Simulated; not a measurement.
# Sn4Se16Cu8Ba4, r2SCAN +U: a self-consistent calculation at fixed positions

Program: an electronic-structure code (development build), plane waves with its own PAW datasets. The cell is a slab in vacuum. It was generated, and needn't be a real material.

## Input

Lengths are in Å, energies in eV and positions fractional. Keys for the starting density, mixing and convergence are left out.

```yaml
crystal:
  lattice:
    - [12.404503, 0.0, 0.0]
    - [-1.497512, 6.250253, 0.0]
    - [0.0, 0.0, 26.35878878]
  atoms:
    - { symbol: Sn, position: [0.734382, 0.78962, 0.32247309] }
    - { symbol: Sn, position: [0.507854, 0.216788, 0.52824077] }
    - { symbol: Sn, position: [0.173407, 0.570052, 0.35324785] }
    - { symbol: Sn, position: [0.955416, 0.930072, 0.56994712] }
    - { symbol: Se, position: [0.658029, 0.50447, 0.38958055] }
    - { symbol: Se, position: [0.443388, 0.913092, 0.58676591] }
    - { symbol: Se, position: [0.102208, 0.359841, 0.44217309] }
    - { symbol: Se, position: [0.87776, 0.801579, 0.63943793] }
    - { symbol: Se, position: [0.600052, 0.977063, 0.45170298] }
    - { symbol: Se, position: [0.385049, 0.419266, 0.6345577] }
    - { symbol: Se, position: [0.16587, 0.953411, 0.37009109] }
    - { symbol: Se, position: [0.964892, 0.362865, 0.5777609] }
    - { symbol: Se, position: [0.880683, 0.083618, 0.34987239] }
    - { symbol: Se, position: [0.655145, 0.523375, 0.54410499] }
    - { symbol: Se, position: [0.885949, 0.824985, 0.47542814] }
    - { symbol: Se, position: [0.658315, 0.249776, 0.67752691] }
    - { symbol: Se, position: [0.375763, 0.348775, 0.48224893] }
    - { symbol: Se, position: [0.172305, 0.769961, 0.66908521] }
    - { symbol: Se, position: [0.364752, 0.605812, 0.33569284] }
    - { symbol: Se, position: [0.19391, 0.022079, 0.54170243] }
    - { symbol: Cu, position: [0.678674, 0.74809, 0.47475479] }
    - { symbol: Cu, position: [0.469463, 0.162916, 0.67098385] }
    - { symbol: Cu, position: [0.024712, 0.054351, 0.41026648] }
    - { symbol: Cu, position: [0.798726, 0.451072, 0.62358331] }
    - { symbol: Cu, position: [0.495891, 0.633605, 0.4221343] }
    - { symbol: Cu, position: [0.298512, 0.029991, 0.62041658] }
    - { symbol: Cu, position: [0.214901, 0.167944, 0.46065908] }
    - { symbol: Cu, position: [0.98551, 0.534927, 0.6467932] }
    - { symbol: Ba, position: [0.825363, 0.29084, 0.4573893] }
    - { symbol: Ba, position: [0.604033, 0.72205, 0.65927498] }
    - { symbol: Ba, position: [0.460467, 0.119177, 0.36138563] }
    - { symbol: Ba, position: [0.207057, 0.496624, 0.56425819] }
kpoints:
  mp_grid: { grid: [2, 3, 1], shift: [0.5, 0.0, 0.0] }
magnetization:
  spin_polarized: false
scf:
  occupations: { method: methfessel_paxton, width: 0.1083 }
  lower_state_search: "off"
hamiltonian:
  pseudopotentials: { kind: paw }
  xc: r2scan
  hubbard:
    projectors: all-electron-ortho-atomic
    sites: [{ species: Cu, l: d, u: 7.79, j: 0.55 }]
efield:
  axis: 3
  dipole_correction: true
basis:
  ecutwfc: 500
```

## Result

- Free energy: -188722.1157 eV per cell, -5897.5661 eV per atom (its zero depends on the PAW datasets)
- Energy extrapolated to zero smearing: -188722.1149 eV per cell
- Valence electrons: 504
- k-points at the start of the run: 3
- Spin: not polarised

Electrons near each atom are the smooth valence density's integral over a sphere (radii in Å: Sn 1.40, Se 1.40, Cu 1.40, Ba 1.40). The spheres may overlap, only waves up to 11 Å⁻¹ are summed, and the values aren't ionic charges.

| Atom | Electrons |
|---|---|
| Sn 1 | 12.21 |
| Sn 2 | 12.42 |
| Sn 3 | 12.24 |
| Sn 4 | 12.40 |
| Se 5 | 15.15 |
| Se 6 | 15.17 |
| Se 7 | 15.41 |
| Se 8 | 15.49 |
| Se 9 | 15.45 |
| Se 10 | 15.09 |
| Se 11 | 15.10 |
| Se 12 | 15.32 |
| Se 13 | 15.12 |
| Se 14 | 15.20 |
| Se 15 | 15.05 |
| Se 16 | 15.09 |
| Se 17 | 15.41 |
| Se 18 | 14.89 |
| Se 19 | 15.11 |
| Se 20 | 15.07 |
| Cu 21 | 19.11 |
| Cu 22 | 18.58 |
| Cu 23 | 18.99 |
| Cu 24 | 18.69 |
| Cu 25 | 18.47 |
| Cu 26 | 18.81 |
| Cu 27 | 19.20 |
| Cu 28 | 18.83 |
| Ba 29 | 7.34 |
| Ba 30 | 7.35 |
| Ba 31 | 7.32 |
| Ba 32 | 7.40 |

Eigenvalues of the Hubbard occupation matrices (for one spin):

- Cu 21 3d: 0.98 0.98 0.99 0.99 0.99
- Cu 22 3d: 0.97 0.99 0.99 1.00 1.00
- Cu 23 3d: 0.97 0.98 0.99 0.99 0.99
- Cu 24 3d: 0.98 0.98 0.99 0.99 1.00
- Cu 25 3d: 0.99 0.99 0.99 0.99 1.00
- Cu 26 3d: 0.96 0.97 0.99 0.99 1.00
- Cu 27 3d: 0.96 0.98 0.99 0.99 0.99
- Cu 28 3d: 0.98 0.98 0.99 0.99 1.00

Long-wave Fourier components of the smooth valence density, as its integral over the cell times exp(-iG·r), in electrons:

| h k l | d, Å | Re | Im |
|---|---|---|---|
| 0 0 1 | 26.359 | -384 | 31.8 |
| 0 0 2 | 13.179 | 122 | -28.9 |
| 1 0 0 | 12.063 | -12.3 | -4.54 |
| 1 0 1 | 10.969 | 2.83 | -2.15 |
| 1 0 -1 | 10.969 | 10.5 | 11.7 |
| 1 0 2 | 8.898 | 3.94 | 0.59 |
| 1 0 -2 | 8.898 | -2.77 | -5.19 |
| 0 0 3 | 8.786 | 86.1 | -10.1 |
| 1 0 3 | 7.102 | 8.96 | 3.07 |
| 1 0 -3 | 7.102 | 3.11 | -15.3 |
| 0 0 4 | 6.590 | -121 | 53.6 |
| 0 1 0 | 6.250 | 6.43 | -4.01 |
| 1 -1 0 | 6.168 | 56.6 | -42.2 |
| 0 1 1 | 6.082 | 11.8 | -3.22 |

This state isn't known to be the ground state.
